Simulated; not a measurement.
# SnLaAu, HSE06: a self-consistent calculation at fixed positions

Program: an electronic-structure code (development build), plane waves with its own PAW datasets. The cell is a known structure type with other elements put in, at an estimated volume. It was generated, and needn't be a real material.

## Input

Lengths are in Å, energies in eV and positions fractional. Keys for the starting density, mixing and convergence are left out.

```yaml
crystal:
  lattice:
    - [0.0, 3.438564, 3.438564]
    - [3.438564, 0.0, 3.438564]
    - [3.438564, 3.438564, 0.0]
  atoms:
    - { symbol: Sn, position: [0.0, 0.0, 0.0] }
    - { symbol: La, position: [0.5, 0.5, 0.5] }
    - { symbol: Au, position: [0.25, 0.25, 0.25] }
kpoints:
  mp_grid: { grid: [3, 3, 3], shift: [0, 0, 0] }
magnetization:
  spin_polarized: false
scf:
  occupations: { method: fermi_dirac, width: 0.1085 }
hamiltonian:
  pseudopotentials: { kind: paw }
  xc: hse06
basis:
  ecutwfc: 420
```

## Result

The hybrid ran on the mesh above. Its free energy and density were then corrected to a 5×5×5 mesh, by adding the change that a PBE run showed between the two meshes.

- Free energy: -25437.9369 eV per cell, -8479.3123 eV per atom (its zero depends on the PAW datasets)
- Valence electrons: 44
- k-points at the start of the run: 4
- Spin: not polarised

Electrons near each atom are the smooth valence density's integral over a sphere (radii in Å: Sn 1.40, La 1.40, Au 1.40). The spheres may overlap, only waves up to 11 Å⁻¹ are summed, and the values aren't ionic charges.

| Atom | Electrons |
|---|---|
| Sn 1 | 12.27 |
| La 2 | 8.22 |
| Au 3 | 18.02 |

Long-wave Fourier components of the smooth valence density, as the integral over the cell of the density times exp(-iG·r), in electrons:

| h k l | d, Å | Re | Im |
|---|---|---|---|
| 0 0 1 | 3.970 | 4.16 | -14.3 |
| 0 1 0 | 3.970 | 4.16 | -14.3 |
| 1 0 0 | 3.970 | 4.16 | -14.3 |
| 1 1 1 | 3.970 | 4.16 | 14.3 |
| 0 1 1 | 3.439 | 0.92 | 0.00 |
| 1 0 1 | 3.439 | 0.92 | 0.00 |
| 1 1 0 | 3.439 | 0.92 | 0.00 |
| 0 1 -1 | 2.431 | 18.5 | 0.00 |
| 1 0 -1 | 2.431 | 18.5 | 0.00 |
| 1 1 2 | 2.431 | 18.5 | 0.00 |
| 1 2 1 | 2.431 | 18.5 | 0.00 |
| 1 -1 0 | 2.431 | 18.5 | 0.00 |
| 2 1 1 | 2.431 | 18.5 | 0.00 |
| 0 1 2 | 2.074 | 3.83 | 7.36 |

This state isn't known to be the ground state.
